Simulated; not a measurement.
# Li2Fe2Rb2, a composed functional: a self-consistent calculation at fixed positions

Program: an electronic-structure code (development build), plane waves with its own PAW datasets. The cell is a known structure type with other elements put in, at an estimated volume. It was generated, and needn't be a real material.

## Input

Lengths are in Å, energies in eV and positions fractional. Keys for the starting density, mixing and convergence are left out.

```yaml
crystal:
  lattice:
    - [4.224132, 0.0, 0.0]
    - [0.0, 4.224132, 0.0]
    - [0.0, 0.0, 6.927232]
  atoms:
    - { symbol: Li, position: [0.0, 0.0, 0.0] }
    - { symbol: Li, position: [0.5, 0.5, 0.0] }
    - { symbol: Fe, position: [0.0, 0.5, 0.1798] }
    - { symbol: Fe, position: [0.5, 0.0, 0.8202] }
    - { symbol: Rb, position: [0.0, 0.5, 0.6576] }
    - { symbol: Rb, position: [0.5, 0.0, 0.3424] }
kpoints:
  mp_grid: { grid: [3, 3, 2], shift: [0, 0, 0] }
magnetization:
  spin_polarized: false
scf:
  occupations: { method: cold, width: 0.0855 }
hamiltonian:
  pseudopotentials: { kind: paw }
  xc:
    exchange: hjs_pbesol
    correlation: pbesol
    exx: { coeff: 0.266, omega: 0.231 }
basis:
  ecutwfc: 420
```

## Result

The hybrid ran on the mesh above. Its free energy and density were then corrected to a 4×4×3 mesh, by adding the change that a PBEsol run showed between the two meshes.

- Free energy: -15778.2582 eV per cell, -2629.7097 eV per atom (its zero depends on the PAW datasets)
- Valence electrons: 56
- k-points at the start of the run: 6
- Spin: not polarised

Electrons near each atom are the smooth valence density's integral over a sphere (radii in Å: Li 1.40, Fe 1.40, Rb 1.40). The spheres may overlap, only waves up to 11 Å⁻¹ are summed, and the values aren't ionic charges.

| Atom | Electrons |
|---|---|
| Li 1 | 3.08 |
| Li 2 | 3.08 |
| Fe 3 | 15.37 |
| Fe 4 | 15.37 |
| Rb 5 | 7.55 |
| Rb 6 | 7.55 |

Long-wave Fourier components of the smooth valence density, as its integral over the cell times exp(-iG·r), in electrons:

| h k l | d, Å | Re | Im |
|---|---|---|---|
| 0 0 1 | 6.927 | 9.97 | 0.00 |
| 0 1 1 | 3.607 | 0.00 | 14.3 |
| 0 1 -1 | 3.607 | 0.00 | -14.3 |
| 1 0 1 | 3.607 | 0.00 | -14.3 |
| 1 0 -1 | 3.607 | 0.00 | 14.3 |
| 0 0 2 | 3.464 | -15.3 | 0.00 |
| 1 1 0 | 2.987 | -27.6 | 0.00 |
| 1 -1 0 | 2.987 | -27.6 | 0.00 |
| 1 1 1 | 2.743 | -1.79 | 0.00 |
| 1 1 -1 | 2.743 | -1.79 | 0.00 |
| 1 -1 1 | 2.743 | -1.79 | 0.00 |
| 1 -1 -1 | 2.743 | -1.79 | 0.00 |
| 0 1 2 | 2.678 | 0.00 | 22.9 |
| 0 1 -2 | 2.678 | 0.00 | -22.9 |

This state isn't known to be the ground state.
